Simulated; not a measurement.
# F6NaVBr2, r2SCAN: a self-consistent calculation at fixed positions

Program: an electronic-structure code (development build), plane waves with its own PAW datasets. The cell is a known structure type with other elements put in, then strained and with its atoms displaced. It was generated, and needn't be a real material.

## Input

Lengths are in Å, energies in eV and positions fractional. Keys for the starting density, mixing and convergence are left out.

```yaml
crystal:
  lattice:
    - [-0.007616, 4.070597, 4.07711]
    - [4.064997, 0.00627, 4.063224]
    - [4.07103, 4.062745, 0.000237]
  atoms:
    - { symbol: F, position: [0.753359, 0.247436, 0.218481] }
    - { symbol: F, position: [0.218081, 0.774136, 0.229266] }
    - { symbol: F, position: [0.205419, 0.80899, 0.771711] }
    - { symbol: F, position: [0.754089, 0.250774, 0.744537] }
    - { symbol: F, position: [0.243691, 0.205675, 0.754371] }
    - { symbol: F, position: [0.747316, 0.773553, 0.234331] }
    - { symbol: Na, position: [0.509779, 0.485997, 0.501001] }
    - { symbol: V, position: [0.973727, 0.009091, 0.986597] }
    - { symbol: Br, position: [0.266831, 0.273743, 0.238075] }
    - { symbol: Br, position: [0.76426, 0.752468, 0.722328] }
kpoints:
  mp_grid: { grid: [4, 4, 4], shift: [0.0, 0.5, 0.0] }
magnetization:
  spin_polarized: false
scf:
  occupations: { method: fermi_dirac }
  lower_state_search: "off"
hamiltonian:
  pseudopotentials: { kind: paw }
  xc: r2scan
basis:
  ecutwfc: 500
```

## Result

- Free energy: -14851.5407 eV per cell, -1485.1541 eV per atom (its zero depends on the PAW datasets)
- Energy extrapolated to zero smearing: -14851.3787 eV per cell
- Valence electrons: 78
- k-points at the start of the run: 32
- Spin: not polarised

Electrons near each atom are the smooth valence density's integral over a sphere (radii in Å: F 0.96, Na 1.40, V 1.40, Br 1.40). The spheres may overlap, only waves up to 11 Å⁻¹ are summed, and the values aren't ionic charges.

| Atom | Electrons |
|---|---|
| F 1 | 6.69 |
| F 2 | 6.66 |
| F 3 | 6.75 |
| F 4 | 6.71 |
| F 5 | 6.69 |
| F 6 | 6.69 |
| Na 7 | 8.68 |
| V 8 | 13.61 |
| Br 9 | 5.80 |
| Br 10 | 5.80 |

Long-wave Fourier components of the smooth valence density, as its integral over the cell times exp(-iG·r), in electrons:

| h k l | d, Å | Re | Im |
|---|---|---|---|
| 1 0 0 | 4.709 | 5.75 | 2.53 |
| 1 1 1 | 4.697 | 9.24 | 1.96 |
| 0 0 1 | 4.697 | 5.50 | 0.96 |
| 0 1 0 | 4.688 | 7.85 | -1.57 |
| 0 1 1 | 4.072 | 21.5 | 3.46 |
| 1 1 0 | 4.070 | 21.1 | 1.11 |
| 1 0 1 | 4.064 | 20.5 | 2.28 |
| 1 0 -1 | 2.883 | 9.31 | -1.78 |
| 2 1 1 | 2.881 | 8.75 | -0.65 |
| 1 -1 0 | 2.877 | 9.77 | -4.50 |
| 1 1 2 | 2.876 | 9.26 | 2.35 |
| 1 2 1 | 2.874 | 10.6 | 1.18 |
| 0 1 -1 | 2.871 | 8.91 | -2.32 |
| 2 1 0 | 2.459 | 1.07 | 1.99 |

This state isn't known to be the ground state.
